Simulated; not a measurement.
# SmFe5, PBE: a self-consistent calculation at fixed positions

Program: an electronic-structure code (development build), plane waves with its own PAW datasets. The cell is strained, with displaced atoms. It was generated, and needn't be a real material.

## Input

Lengths are in Å, energies in eV and positions fractional. Keys for the starting density, mixing and convergence are left out.

```yaml
crystal:
  lattice:
    - [4.973195, 0.003951, 0.038622]
    - [-2.483175, 4.22421, -0.016513]
    - [0.032315, 0.002703, 4.167842]
  atoms:
    - { symbol: Sm, position: [0.995538, 0.017124, 0.016175] }
    - { symbol: Fe, position: [0.340485, 0.665392, 0.993873] }
    - { symbol: Fe, position: [0.651731, 0.314445, 0.018165] }
    - { symbol: Fe, position: [0.503557, 0.996535, 0.5061] }
    - { symbol: Fe, position: [0.484056, 0.479825, 0.512511] }
    - { symbol: Fe, position: [0.021833, 0.514609, 0.514526] }
kpoints:
  mp_grid: { grid: [4, 4, 4], shift: [0.5, 0.0, 0.5] }
magnetization:
  spin_polarized: false
scf:
  occupations: { method: fermi_dirac }
  lower_state_search: "off"
hamiltonian:
  pseudopotentials: { kind: paw }
  xc: pbe
basis:
  ecutwfc: 420
```

## Result

- Free energy: -30641.0462 eV per cell, -5106.8410 eV per atom (its zero depends on the PAW datasets)
- Energy extrapolated to zero smearing: -30640.5607 eV per cell
- Valence electrons: 96
- k-points at the start of the run: 32
- Spin: not polarised

Electrons near each atom are the smooth valence density's integral over a sphere (radii in Å: Sm 1.40, Fe 1.40). The spheres may overlap, only waves up to 11 Å⁻¹ are summed, and the values aren't ionic charges.

| Atom | Electrons |
|---|---|
| Sm 1 | 13.82 |
| Fe 2 | 15.91 |
| Fe 3 | 15.84 |
| Fe 4 | 15.97 |
| Fe 5 | 15.93 |
| Fe 6 | 15.89 |

Long-wave Fourier components of the smooth valence density, as its integral over the cell times exp(-iG·r), in electrons:

| h k l | d, Å | Re | Im |
|---|---|---|---|
| 1 0 0 | 4.289 | -17.0 | -2.93 |
| 1 -1 0 | 4.283 | -15.1 | 2.93 |
| 0 1 0 | 4.226 | -13.9 | -2.17 |
| 0 0 1 | 4.168 | -2.06 | 0.62 |
| 1 0 1 | 3.010 | 9.05 | 1.68 |
| 1 -1 1 | 3.006 | 7.36 | -0.03 |
| 0 1 1 | 2.969 | 7.73 | -3.44 |
| 1 0 -1 | 2.968 | 5.56 | 2.97 |
| 1 -1 -1 | 2.968 | 10.1 | 1.89 |
| 0 1 -1 | 2.966 | 11.0 | 0.69 |
| 2 -1 0 | 2.486 | 17.0 | 1.30 |
| 1 1 0 | 2.453 | 16.5 | 5.73 |
| 1 -2 0 | 2.450 | 16.6 | 2.22 |
| 2 -1 1 | 2.150 | 32.1 | -2.15 |

This state isn't known to be the ground state.
